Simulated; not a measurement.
# Mn3Nd3Ge3, a composed functional: a self-consistent calculation at fixed positions

Program: an electronic-structure code (development build), plane waves with its own PAW datasets. The cell is a known structure type with other elements put in, at an estimated volume. It was generated, and needn't be a real material.

## Input

Lengths are in Å, energies in eV and positions fractional. Keys for the starting density, mixing and convergence are left out.

```yaml
crystal:
  lattice:
    - [3.507208, 6.074658, 0.0]
    - [-3.507208, 6.074658, 0.0]
    - [0.0, 0.0, 4.143762]
  atoms:
    - { symbol: Mn, position: [0.0, 0.0, 0.0] }
    - { symbol: Mn, position: [0.3333, 0.3334, 0.5] }
    - { symbol: Mn, position: [0.6667, 0.6666, 0.5] }
    - { symbol: Nd, position: [0.5856, 0.4144, 0.0] }
    - { symbol: Nd, position: [0.4144, 0.0, 0.0] }
    - { symbol: Nd, position: [0.0, 0.5856, 0.0] }
    - { symbol: Ge, position: [0.2428, 0.7572, 0.5] }
    - { symbol: Ge, position: [0.7572, 0.0, 0.5] }
    - { symbol: Ge, position: [0.0, 0.2428, 0.5] }
kpoints:
  mp_grid: { grid: [3, 3, 4], shift: [0.0, 0.0, 0.5] }
magnetization:
  spin_polarized: false
scf:
  occupations: { method: fermi_dirac }
  lower_state_search: "off"
hamiltonian:
  pseudopotentials: { kind: paw }
  xc:
    exchange: { pbe: { weight: 1.0, kappa: 1.071, mu: 0.1974 } }
    correlation: { pbe: { weight: 1.0, beta: 0.0351 } }
basis:
  ecutwfc: 420
```

## Result

- Free energy: -46580.0048 eV per cell, -5175.5561 eV per atom (its zero depends on the PAW datasets)
- Energy extrapolated to zero smearing: -46579.2938 eV per cell
- Valence electrons: 129
- k-points at the start of the run: 8
- Spin: not polarised

Electrons near each atom are the smooth valence density's integral over a sphere (radii in Å: Mn 1.40, Nd 1.40, Ge 1.40). The spheres may overlap, only waves up to 11 Å⁻¹ are summed, and the values aren't ionic charges.

| Atom | Electrons |
|---|---|
| Mn 1 | 14.59 |
| Mn 2 | 14.53 |
| Mn 3 | 14.53 |
| Nd 4 | 11.67 |
| Nd 5 | 11.66 |
| Nd 6 | 11.67 |
| Ge 7 | 12.95 |
| Ge 8 | 12.95 |
| Ge 9 | 12.95 |

Long-wave Fourier components of the smooth valence density, as the integral over the cell of the density times exp(-iG·r), in electrons:

| h k l | d, Å | Re | Im |
|---|---|---|---|
| 0 1 0 | 6.075 | 5.58 | 0.00 |
| 1 0 0 | 6.075 | 5.60 | 0.00 |
| 1 1 0 | 6.075 | 5.60 | 0.00 |
| 0 0 1 | 4.144 | -18.9 | 0.00 |
| 1 2 0 | 3.507 | 15.0 | 5.13 |
| 1 -1 0 | 3.507 | 15.0 | 5.13 |
| 2 1 0 | 3.507 | 15.0 | -5.13 |
| 0 1 1 | 3.423 | 5.79 | 0.00 |
| 0 1 -1 | 3.423 | 5.79 | 0.00 |
| 1 0 1 | 3.423 | 5.78 | 0.00 |
| 1 0 -1 | 3.423 | 5.78 | 0.00 |
| 1 1 1 | 3.423 | 5.78 | 0.00 |
| 1 1 -1 | 3.423 | 5.78 | 0.00 |
| 0 2 0 | 3.037 | 3.23 | 0.00 |

This state isn't known to be the ground state. Spin polarisation was switched off, and a magnetic state may lie much lower.
